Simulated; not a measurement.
# HSi2Ir2, PBE: a self-consistent calculation at fixed positions

Program: an electronic-structure code (development build), plane waves with its own PAW datasets. The cell is a known structure type with other elements put in, at an estimated volume. It was generated, and needn't be a real material.

## Input

Lengths are in Å, energies in eV and positions fractional. Keys for the starting density, mixing and convergence are left out.

```yaml
crystal:
  lattice:
    - [0.0, 3.597697, 0.0]
    - [3.597697, 0.0, 0.0]
    - [1.798849, 1.798849, -4.463123]
  atoms:
    - { symbol: H, position: [0.0, 0.0, 0.0] }
    - { symbol: Si, position: [0.3739, 0.3739, 0.2522] }
    - { symbol: Si, position: [0.6261, 0.6261, 0.7478] }
    - { symbol: Ir, position: [0.75, 0.25, 0.5] }
    - { symbol: Ir, position: [0.25, 0.75, 0.5] }
kpoints:
  mp_grid: { grid: [5, 5, 4], shift: [0.5, 0.5, 0.0] }
magnetization:
  spin_polarized: false
scf:
  occupations: { method: cold, width: 0.0126 }
  lower_state_search: "off"
hamiltonian:
  pseudopotentials: { kind: paw }
  xc: pbe
basis:
  ecutwfc: 420
```

## Result

- Free energy: -25151.8170 eV per cell, -5030.3634 eV per atom (its zero depends on the PAW datasets)
- Energy extrapolated to zero smearing: -25151.8169 eV per cell
- Valence electrons: 43
- k-points at the start of the run: 33
- Spin: not polarised

Electrons near each atom are the smooth valence density's integral over a sphere (radii in Å: H 0.66, Si 1.40, Ir 1.40). The spheres may overlap, only waves up to 11 Å⁻¹ are summed, and the values aren't ionic charges.

| Atom | Electrons |
|---|---|
| H 1 | 0.49 |
| Si 2 | 5.82 |
| Si 3 | 5.82 |
| Ir 4 | 17.40 |
| Ir 5 | 17.40 |

Long-wave Fourier components of the smooth valence density, as its integral over the cell times exp(-iG·r), in electrons:

| h k l | d, Å | Re | Im |
|---|---|---|---|
| 0 0 1 | 4.463 | -25.7 | 0.00 |
| 0 1 0 | 3.337 | -1.35 | 0.00 |
| 0 1 1 | 3.337 | -1.35 | 0.00 |
| 1 0 0 | 3.337 | -1.35 | 0.00 |
| 1 0 1 | 3.337 | -1.35 | 0.00 |
| 1 1 1 | 2.544 | -14.8 | 0.00 |
| 1 -1 0 | 2.544 | -14.8 | 0.00 |
| 0 1 2 | 2.293 | 1.14 | 0.00 |
| 0 1 -1 | 2.293 | 1.14 | 0.00 |
| 1 0 2 | 2.293 | 1.14 | 0.00 |
| 1 0 -1 | 2.293 | 1.14 | 0.00 |
| 0 0 2 | 2.232 | 13.7 | 0.00 |
| 1 1 0 | 2.210 | 14.0 | 0.00 |
| 1 1 2 | 2.210 | 14.0 | 0.00 |

This state isn't known to be the ground state.
